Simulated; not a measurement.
# YAg2In, PBEsol: a self-consistent calculation at fixed positions

Program: an electronic-structure code (development build), plane waves with its own PAW datasets. The cell is a known structure type with other elements put in, at an estimated volume. It was generated, and needn't be a real material.

## Input

Lengths are in Å, energies in eV and positions fractional. Keys for the starting density, mixing and convergence are left out.

```yaml
crystal:
  lattice:
    - [0.0, 3.54442, 3.54442]
    - [3.54442, 0.0, 3.54442]
    - [3.54442, 3.54442, 0.0]
  atoms:
    - { symbol: "Y", position: [0.5, 0.5, 0.5] }
    - { symbol: Ag, position: [0.25, 0.25, 0.25] }
    - { symbol: Ag, position: [0.75, 0.75, 0.75] }
    - { symbol: In, position: [0.0, 0.0, 0.0] }
kpoints:
  mp_grid: { grid: [5, 5, 5], shift: [0.0, 0.0, 0.0] }
magnetization:
  spin_polarized: false
scf:
  occupations: { method: fermi_dirac }
  lower_state_search: "off"
hamiltonian:
  pseudopotentials: { kind: paw }
  xc: pbesol
basis:
  ecutwfc: 420
```

## Result

- Free energy: -24366.5094 eV per cell, -6091.6273 eV per atom (its zero depends on the PAW datasets)
- Energy extrapolated to zero smearing: -24366.4855 eV per cell
- Valence electrons: 62
- k-points at the start of the run: 10
- Spin: not polarised

Electrons near each atom are the smooth valence density's integral over a sphere (radii in Å: Y 1.40, Ag 1.40, In 1.40). The spheres may overlap, only waves up to 11 Å⁻¹ are summed, and the values aren't ionic charges.

| Atom | Electrons |
|---|---|
| Y 1 | 8.82 |
| Ag 2 | 18.07 |
| Ag 3 | 18.07 |
| In 4 | 11.42 |

Long-wave Fourier components of the smooth valence density, as the integral over the cell of the density times exp(-iG·r), in electrons:

| h k l | d, Å | Re | Im |
|---|---|---|---|
| 0 0 1 | 4.093 | 2.47 | 0.00 |
| 0 1 0 | 4.093 | 2.47 | 0.00 |
| 1 0 0 | 4.093 | 2.47 | 0.00 |
| 1 1 1 | 4.093 | 2.47 | 0.00 |
| 0 1 1 | 3.544 | -13.3 | 0.00 |
| 1 0 1 | 3.544 | -13.3 | 0.00 |
| 1 1 0 | 3.544 | -13.3 | 0.00 |
| 0 1 -1 | 2.506 | 32.0 | 0.00 |
| 1 0 -1 | 2.506 | 32.0 | 0.00 |
| 1 1 2 | 2.506 | 32.0 | 0.00 |
| 1 2 1 | 2.506 | 32.0 | 0.00 |
| 1 -1 0 | 2.506 | 32.0 | 0.00 |
| 2 1 1 | 2.506 | 32.0 | 0.00 |
| 0 1 2 | 2.137 | 1.93 | 0.00 |

This state isn't known to be the ground state.
